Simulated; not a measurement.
# CrNaS2, r2SCAN +U: a self-consistent calculation at fixed positions

Program: an electronic-structure code (development build), plane waves with its own PAW datasets. The cell is strained, with displaced atoms. It was generated, and needn't be a real material.

## Input

Lengths are in Å, energies in eV and positions fractional. Keys for the starting density, mixing and convergence are left out.

```yaml
crystal:
  lattice:
    - [0.01865, -1.758292, 3.008907]
    - [0.895303, -3.334071, -0.024617]
    - [6.622058, -0.039518, 0.018486]
  atoms:
    - { symbol: Cr, position: [0.002771, 0.984794, 0.002639] }
    - { symbol: Na, position: [0.489964, 0.020088, 0.490621] }
    - { symbol: S, position: [0.264455, 0.468873, 0.787536] }
    - { symbol: S, position: [0.722305, 0.52538, 0.201763] }
kpoints:
  mp_grid: { grid: [6, 6, 3], shift: [0.5, 0.5, 0.5] }
magnetization:
  spin_polarized: true
scf:
  occupations: { method: fermi_dirac }
hamiltonian:
  pseudopotentials: { kind: paw }
  xc: r2scan
  hubbard:
    projectors: all-electron-ortho-atomic
    sites: [{ species: Cr, l: d, u_eff: 4.57 }]
basis:
  ecutwfc: 500
```

## Result

- Free energy: -6685.3785 eV per cell, -1671.3446 eV per atom (its zero depends on the PAW datasets)
- Energy extrapolated to zero smearing: -6685.3784 eV per cell
- Valence electrons: 35
- k-points at the start of the run: 54
- Spin: collinear
- Total spin moment of the cell: about 3.0 μB

Electrons near each atom are the smooth valence density's integral over a sphere (radii in Å: Cr 1.40, Na 1.40, S 1.32). The spheres may overlap, only waves up to 11 Å⁻¹ are summed, and the values aren't ionic charges. The spin moments are the program's own, from other spheres that don't overlap.

| Atom | Electrons | Spin moment, μB |
|---|---|---|
| Cr 1 | 13.39 | 3.01 |
| Na 2 | 8.41 | -0.01 |
| S 3 | 5.51 | -0.17 |
| S 4 | 5.58 | -0.15 |

Eigenvalues of the Hubbard occupation matrices (spin up; spin down):

- Cr 1 3d: 0.51 0.51 0.99 0.99 0.99; 0.05 0.05 0.05 0.22 0.24

Long-wave Fourier components of the smooth valence density, as the integral over the cell of the density times exp(-iG·r), in electrons:

| h k l | d, Å | Re | Im |
|---|---|---|---|
| 0 0 1 | 6.324 | 7.02 | -0.58 |
| 0 0 2 | 3.162 | 11.3 | 0.14 |
| 1 0 0 | 3.023 | 1.98 | -0.60 |
| 0 1 1 | 2.982 | 2.15 | 1.17 |
| 1 1 0 | 2.944 | 2.36 | 1.11 |
| 1 0 -1 | 2.888 | 10.7 | -0.02 |
| 0 1 0 | 2.888 | 10.6 | -0.05 |
| 1 1 1 | 2.858 | 10.7 | 0.07 |
| 1 0 1 | 2.591 | 18.3 | 0.74 |
| 0 1 2 | 2.540 | 18.0 | 0.77 |
| 1 1 -1 | 2.513 | 17.7 | 0.12 |
| 0 1 -1 | 2.374 | 0.55 | 2.00 |
| 1 1 2 | 2.361 | 0.39 | -0.15 |
| 1 0 -2 | 2.354 | 0.62 | 0.47 |

This state isn't known to be the ground state.
